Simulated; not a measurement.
# Li4Pb2Ge2S8, PBE: a self-consistent calculation at fixed positions

Program: an electronic-structure code (development build), plane waves with its own PAW datasets. The cell is a slab in vacuum. It was generated, and needn't be a real material.

## Input

Lengths are in Å, energies in eV and positions fractional. Keys for the starting density, mixing and convergence are left out.

```yaml
crystal:
  lattice:
    - [5.950323, 0.0, 0.0]
    - [-2.655406, -5.315805, 0.0]
    - [0.0, 0.0, 27.49808427]
  atoms:
    - { symbol: Li, position: [0.663986, 0.463372, 0.39277758] }
    - { symbol: Li, position: [0.210855, 0.852064, 0.57954093] }
    - { symbol: Li, position: [0.919511, 0.139135, 0.48567997] }
    - { symbol: Li, position: [0.551229, 0.644676, 0.65986152] }
    - { symbol: Pb, position: [0.26351, 0.809578, 0.42607139] }
    - { symbol: Pb, position: [0.878084, 0.215683, 0.61969708] }
    - { symbol: Ge, position: [0.963566, 0.081367, 0.34013848] }
    - { symbol: Ge, position: [0.549117, 0.439644, 0.53578715] }
    - { symbol: S, position: [0.213449, 0.239087, 0.41339648] }
    - { symbol: S, position: [0.820704, 0.704701, 0.60042386] }
    - { symbol: S, position: [0.60776, 0.021285, 0.35314439] }
    - { symbol: S, position: [0.221878, 0.487578, 0.53179475] }
    - { symbol: S, position: [0.905975, 0.647364, 0.34319783] }
    - { symbol: S, position: [0.523953, 0.146457, 0.52572771] }
    - { symbol: S, position: [0.751508, 0.711019, 0.47744836] }
    - { symbol: S, position: [0.424877, 0.186185, 0.64261065] }
kpoints:
  mp_grid: { grid: [4, 4, 1], shift: [0.5, 0.5, 0.0] }
magnetization:
  spin_polarized: false
scf:
  occupations: { method: fermi_dirac }
hamiltonian:
  pseudopotentials: { kind: paw }
  xc: pbe
basis:
  ecutwfc: 420
```

## Result

- Free energy: -40441.2420 eV per cell, -2527.5776 eV per atom (its zero depends on the PAW datasets)
- Energy extrapolated to zero smearing: -40441.1528 eV per cell
- Valence electrons: 116
- k-points at the start of the run: 8
- Spin: not polarised

Electrons near each atom are the smooth valence density's integral over a sphere (radii in Å: Li 1.40, Pb 1.40, Ge 1.40, S 1.32). The spheres may overlap, only waves up to 11 Å⁻¹ are summed, and the values aren't ionic charges.

| Atom | Electrons |
|---|---|
| Li 1 | 3.28 |
| Li 2 | 3.03 |
| Li 3 | 2.85 |
| Li 4 | 2.68 |
| Pb 5 | 11.84 |
| Pb 6 | 11.85 |
| Ge 7 | 13.06 |
| Ge 8 | 14.34 |
| S 9 | 5.28 |
| S 10 | 5.37 |
| S 11 | 5.47 |
| S 12 | 5.46 |
| S 13 | 5.26 |
| S 14 | 6.23 |
| S 15 | 5.37 |
| S 16 | 5.22 |

Long-wave Fourier components of the smooth valence density, as its integral over the cell times exp(-iG·r), in electrons:

| h k l | d, Å | Re | Im |
|---|---|---|---|
| 0 0 1 | 27.498 | -91.1 | -6.96 |
| 0 0 2 | 13.749 | 35.0 | 4.44 |
| 0 0 3 | 9.166 | 12.9 | 6.45 |
| 0 0 4 | 6.875 | -26.1 | -15.2 |
| 0 0 5 | 5.500 | 9.44 | 13.5 |
| 1 0 0 | 5.323 | 1.79 | 8.48 |
| 0 1 0 | 5.316 | 4.56 | -10.4 |
| 1 0 1 | 5.226 | -0.51 | -15.2 |
| 1 0 -1 | 5.226 | 7.16 | 7.01 |
| 0 1 1 | 5.219 | 8.51 | -5.05 |
| 0 1 -1 | 5.219 | -6.34 | 18.3 |
| 1 -1 0 | 5.058 | 8.48 | -3.22 |
| 1 -1 1 | 4.974 | -3.33 | 3.09 |
| 1 -1 -1 | 4.974 | -9.10 | 7.33 |

This state isn't known to be the ground state.
